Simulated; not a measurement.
# Ca2Sb2Cu2, r2SCAN: a self-consistent calculation at fixed positions

Program: an electronic-structure code (development build), plane waves with its own PAW datasets. The cell is strained, with displaced atoms. It was generated, and needn't be a real material.

## Input

Lengths are in Å, energies in eV and positions fractional. Keys for the starting density, mixing and convergence are left out.

```yaml
crystal:
  lattice:
    - [4.53685, -0.083847, 0.046571]
    - [-2.341039, 4.048173, 0.009765]
    - [0.085231, 0.069845, 8.487679]
  atoms:
    - { symbol: Ca, position: [0.981296, 0.935681, 0.008089] }
    - { symbol: Ca, position: [0.959621, 0.033407, 0.495052] }
    - { symbol: Sb, position: [0.302212, 0.652745, 0.76581] }
    - { symbol: Sb, position: [0.659057, 0.337524, 0.260142] }
    - { symbol: Cu, position: [0.316387, 0.625859, 0.264996] }
    - { symbol: Cu, position: [0.69545, 0.316228, 0.76809] }
kpoints:
  mp_grid: { grid: [5, 5, 2], shift: [0.0, 0.5, 0.0] }
magnetization:
  spin_polarized: false
scf:
  occupations: { method: fermi_dirac }
  lower_state_search: "off"
hamiltonian:
  pseudopotentials: { kind: paw }
  xc: r2scan
basis:
  ecutwfc: 500
```

## Result

- Free energy: -29908.1248 eV per cell, -4984.6875 eV per atom (its zero depends on the PAW datasets)
- Energy extrapolated to zero smearing: -29908.1214 eV per cell
- Valence electrons: 88
- k-points at the start of the run: 26
- Spin: not polarised

Electrons near each atom are the smooth valence density's integral over a sphere (radii in Å: Ca 1.40, Sb 1.40, Cu 1.40). The spheres may overlap, only waves up to 11 Å⁻¹ are summed, and the values aren't ionic charges.

| Atom | Electrons |
|---|---|
| Ca 1 | 8.32 |
| Ca 2 | 8.35 |
| Sb 3 | 13.28 |
| Sb 4 | 13.28 |
| Cu 5 | 18.47 |
| Cu 6 | 18.51 |

Long-wave Fourier components of the smooth valence density, as the integral over the cell of the density times exp(-iG·r), in electrons:

| h k l | d, Å | Re | Im |
|---|---|---|---|
| 0 0 1 | 8.485 | 0.84 | -0.79 |
| 0 0 2 | 4.243 | -40.5 | 10.2 |
| 1 -1 0 | 4.009 | -16.4 | 4.04 |
| 0 1 0 | 4.004 | -17.1 | -2.42 |
| 1 0 0 | 3.885 | -8.11 | 1.78 |
| 0 1 1 | 3.645 | 8.01 | 6.31 |
| 1 -1 1 | 3.639 | 7.11 | -13.6 |
| 1 -1 -1 | 3.611 | -8.46 | 1.81 |
| 0 1 -1 | 3.597 | -8.66 | -1.12 |
| 1 0 1 | 3.567 | -10.4 | 3.49 |
| 1 0 -1 | 3.498 | 10.9 | -2.11 |
| 0 1 2 | 2.937 | 36.3 | -0.77 |
| 1 -1 2 | 2.928 | 33.2 | -6.83 |
| 1 0 2 | 2.903 | 28.4 | -1.02 |

This state isn't known to be the ground state.
